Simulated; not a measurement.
# RbH, r2SCAN: a self-consistent calculation at fixed positions

Program: an electronic-structure code (development build), plane waves with its own PAW datasets. The cell is a known structure type with other elements put in, at an estimated volume. It was generated, and needn't be a real material.

## Input

Lengths are in Å, energies in eV and positions fractional. Keys for the starting density, mixing and convergence are left out.

```yaml
crystal:
  lattice:
    - [0.0, 3.096936, 3.096936]
    - [3.096936, 0.0, 3.096936]
    - [3.096936, 3.096936, 0.0]
  atoms:
    - { symbol: Rb, position: [0.0, 0.0, 0.0] }
    - { symbol: H, position: [0.5, 0.5, 0.5] }
kpoints:
  mp_grid: { grid: [5, 5, 5], shift: [0.0, 0.0, 0.0] }
magnetization:
  spin_polarized: false
scf:
  occupations: { method: fermi_dirac }
  lower_state_search: "off"
hamiltonian:
  pseudopotentials: { kind: paw }
  xc: r2scan
basis:
  ecutwfc: 500
```

## Result

- Free energy: -3294.4394 eV per cell, -1647.2197 eV per atom (its zero depends on the PAW datasets)
- Energy extrapolated to zero smearing: -3294.4394 eV per cell
- Valence electrons: 10
- k-points at the start of the run: 10
- Spin: not polarised

Electrons near each atom are the smooth valence density's integral over a sphere (radii in Å: Rb 1.40, H 0.66). The spheres may overlap, only waves up to 11 Å⁻¹ are summed, and the values aren't ionic charges.

| Atom | Electrons |
|---|---|
| Rb 1 | 7.45 |
| H 2 | 0.59 |

Long-wave Fourier components of the smooth valence density, as its integral over the cell times exp(-iG·r), in electrons:

| h k l | d, Å | Re | Im |
|---|---|---|---|
| 0 0 1 | 3.576 | 4.09 | 0.00 |
| 0 1 0 | 3.576 | 4.09 | 0.00 |
| 1 0 0 | 3.576 | 4.09 | 0.00 |
| 1 1 1 | 3.576 | 4.09 | 0.00 |
| 0 1 1 | 3.097 | 5.25 | 0.00 |
| 1 0 1 | 3.097 | 5.25 | 0.00 |
| 1 1 0 | 3.097 | 5.25 | 0.00 |
| 1 -1 0 | 2.190 | 2.88 | 0.00 |
| 0 1 -1 | 2.190 | 2.88 | 0.00 |
| 1 0 -1 | 2.190 | 2.88 | 0.00 |
| 1 2 1 | 2.190 | 2.88 | 0.00 |
| 2 1 1 | 2.190 | 2.88 | 0.00 |
| 1 1 2 | 2.190 | 2.88 | 0.00 |
| 0 2 1 | 1.867 | 1.10 | 0.00 |

This state isn't known to be the ground state.
